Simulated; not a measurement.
# Sb2Y, HSE06: a self-consistent calculation at fixed positions

Program: an electronic-structure code (development build), plane waves with its own PAW datasets. The cell is a crystal's, with a point defect. It was generated, and needn't be a real material.

## Input

Lengths are in Å, energies in eV and positions fractional. Keys for the starting density, mixing and convergence are left out.

```yaml
crystal:
  lattice:
    - [-3.059605, -0.026252, 3.122195]
    - [3.2493, -0.077686, 3.31189]
    - [-0.051434, 6.261043, -0.103938]
  atoms:
    - { symbol: Sb, position: [0.999456, 0.985919, 0.986505] }
    - { symbol: Sb, position: [0.507688, 0.542168, 0.484444] }
    - { symbol: "Y", position: [0.101329, 0.958319, 0.478898] }
kpoints:
  mp_grid: { grid: [3, 3, 2], shift: [0, 0, 0] }
magnetization:
  spin_polarized: false
scf:
  occupations: { method: fermi_dirac }
hamiltonian:
  pseudopotentials: { kind: paw }
  xc: hse06
basis:
  ecutwfc: 420
```

## Result

The hybrid ran on the mesh above. Its free energy and density were then corrected to a 4×4×3 mesh, by adding the change that a PBE run showed between the two meshes.

- Free energy: -16827.8366 eV per cell, -5609.2789 eV per atom (its zero depends on the PAW datasets)
- Valence electrons: 41
- k-points at the start of the run: 10
- Spin: not polarised

Electrons near each atom are the smooth valence density's integral over a sphere (radii in Å: Sb 1.40, Y 1.40). The spheres may overlap, only waves up to 11 Å⁻¹ are summed, and the values aren't ionic charges.

| Atom | Electrons |
|---|---|
| Sb 1 | 12.87 |
| Sb 2 | 13.17 |
| Y 3 | 8.84 |

Long-wave Fourier components of the smooth valence density, as its integral over the cell times exp(-iG·r), in electrons:

| h k l | d, Å | Re | Im |
|---|---|---|---|
| 0 0 1 | 6.258 | -8.85 | -1.35 |
| 0 1 0 | 4.637 | 7.57 | 6.12 |
| 1 0 0 | 4.370 | 5.77 | -3.78 |
| 0 1 -1 | 3.788 | 13.8 | -4.58 |
| 0 1 1 | 3.666 | 14.4 | -2.44 |
| 1 0 -1 | 3.603 | 15.6 | 2.06 |
| 1 0 1 | 3.564 | 14.6 | 4.38 |
| 1 1 0 | 3.212 | 23.5 | -4.05 |
| 1 -1 0 | 3.150 | 21.5 | -3.00 |
| 0 0 2 | 3.129 | 23.1 | 4.73 |
| 1 1 -1 | 2.895 | -3.65 | 5.90 |
| 1 -1 1 | 2.831 | -2.94 | 0.70 |
| 1 1 1 | 2.821 | -4.65 | 4.42 |
| 1 -1 -1 | 2.797 | -2.39 | 1.65 |

This state isn't known to be the ground state.
